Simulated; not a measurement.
# S8Dy4Ni4, PBE: a self-consistent calculation at fixed positions

Program: an electronic-structure code (development build), plane waves with its own PAW datasets. The cell is a known structure type with other elements put in, then strained and with its atoms displaced. It was generated, and needn't be a real material.

## Input

Lengths are in Å, energies in eV and positions fractional. Keys for the starting density, mixing and convergence are left out.

```yaml
crystal:
  lattice:
    - [13.363154, 0.004226, -0.012895]
    - [0.001253, 3.951914, 0.002805]
    - [-0.006026, 0.004422, 6.254743]
  atoms:
    - { symbol: S, position: [0.308774, 0.226408, 0.186596] }
    - { symbol: S, position: [0.181381, 0.691216, 0.708889] }
    - { symbol: S, position: [0.78279, 0.256254, 0.254338] }
    - { symbol: S, position: [0.699341, 0.783345, 0.779657] }
    - { symbol: S, position: [0.445129, 0.264515, 0.761574] }
    - { symbol: S, position: [0.032973, 0.80028, 0.268789] }
    - { symbol: S, position: [0.943719, 0.221288, 0.723859] }
    - { symbol: S, position: [0.537618, 0.709164, 0.264983] }
    - { symbol: Dy, position: [0.143667, 0.187157, 0.483537] }
    - { symbol: Dy, position: [0.35658, 0.789458, 0.983527] }
    - { symbol: Dy, position: [0.620244, 0.274118, 0.021376] }
    - { symbol: Dy, position: [0.864257, 0.820441, 0.499936] }
    - { symbol: Ni, position: [0.43188, 0.216362, 0.3883] }
    - { symbol: Ni, position: [0.056986, 0.668082, 0.904265] }
    - { symbol: Ni, position: [0.971726, 0.203174, 0.122801] }
    - { symbol: Ni, position: [0.539281, 0.686305, 0.619801] }
kpoints:
  mp_grid: { grid: [2, 5, 3], shift: [0.0, 0.5, 0.5] }
magnetization:
  spin_polarized: false
scf:
  occupations: { method: fermi_dirac }
  lower_state_search: "off"
hamiltonian:
  pseudopotentials: { kind: paw }
  xc: pbe
basis:
  ecutwfc: 420
```

## Result

- Free energy: -72998.8104 eV per cell, -4562.4256 eV per atom (its zero depends on the PAW datasets)
- Energy extrapolated to zero smearing: -72997.3570 eV per cell
- Valence electrons: 200
- k-points at the start of the run: 16
- Spin: not polarised

Electrons near each atom are the smooth valence density's integral over a sphere (radii in Å: S 1.32, Dy 1.40, Ni 1.38). The spheres may overlap, only waves up to 11 Å⁻¹ are summed, and the values aren't ionic charges.

| Atom | Electrons |
|---|---|
| S 1 | 5.79 |
| S 2 | 5.69 |
| S 3 | 5.35 |
| S 4 | 5.34 |
| S 5 | 5.46 |
| S 6 | 5.71 |
| S 7 | 5.40 |
| S 8 | 5.45 |
| Dy 9 | 18.07 |
| Dy 10 | 18.19 |
| Dy 11 | 17.97 |
| Dy 12 | 18.05 |
| Ni 13 | 17.67 |
| Ni 14 | 17.63 |
| Ni 15 | 17.70 |
| Ni 16 | 17.58 |

Long-wave Fourier components of the smooth valence density, as its integral over the cell times exp(-iG·r), in electrons:

| h k l | d, Å | Re | Im |
|---|---|---|---|
| 1 0 0 | 13.363 | -0.92 | -7.84 |
| 2 0 0 | 6.682 | 45.8 | 0.18 |
| 0 0 1 | 6.255 | 0.61 | -3.77 |
| 1 0 -1 | 5.669 | -0.06 | 1.37 |
| 1 0 1 | 5.661 | 0.23 | -5.24 |
| 2 0 -1 | 4.571 | -14.9 | -6.06 |
| 2 0 1 | 4.562 | 21.5 | -8.59 |
| 3 0 0 | 4.454 | 2.76 | -5.44 |
| 0 1 0 | 3.952 | 8.22 | -3.33 |
| 1 1 0 | 3.790 | 7.14 | -1.29 |
| 1 -1 0 | 3.789 | 11.2 | -3.18 |
| 3 0 -1 | 3.632 | 76.7 | 10.2 |
| 3 0 1 | 3.625 | 72.5 | -9.30 |
| 2 1 0 | 3.402 | -13.9 | 15.9 |

This state isn't known to be the ground state.
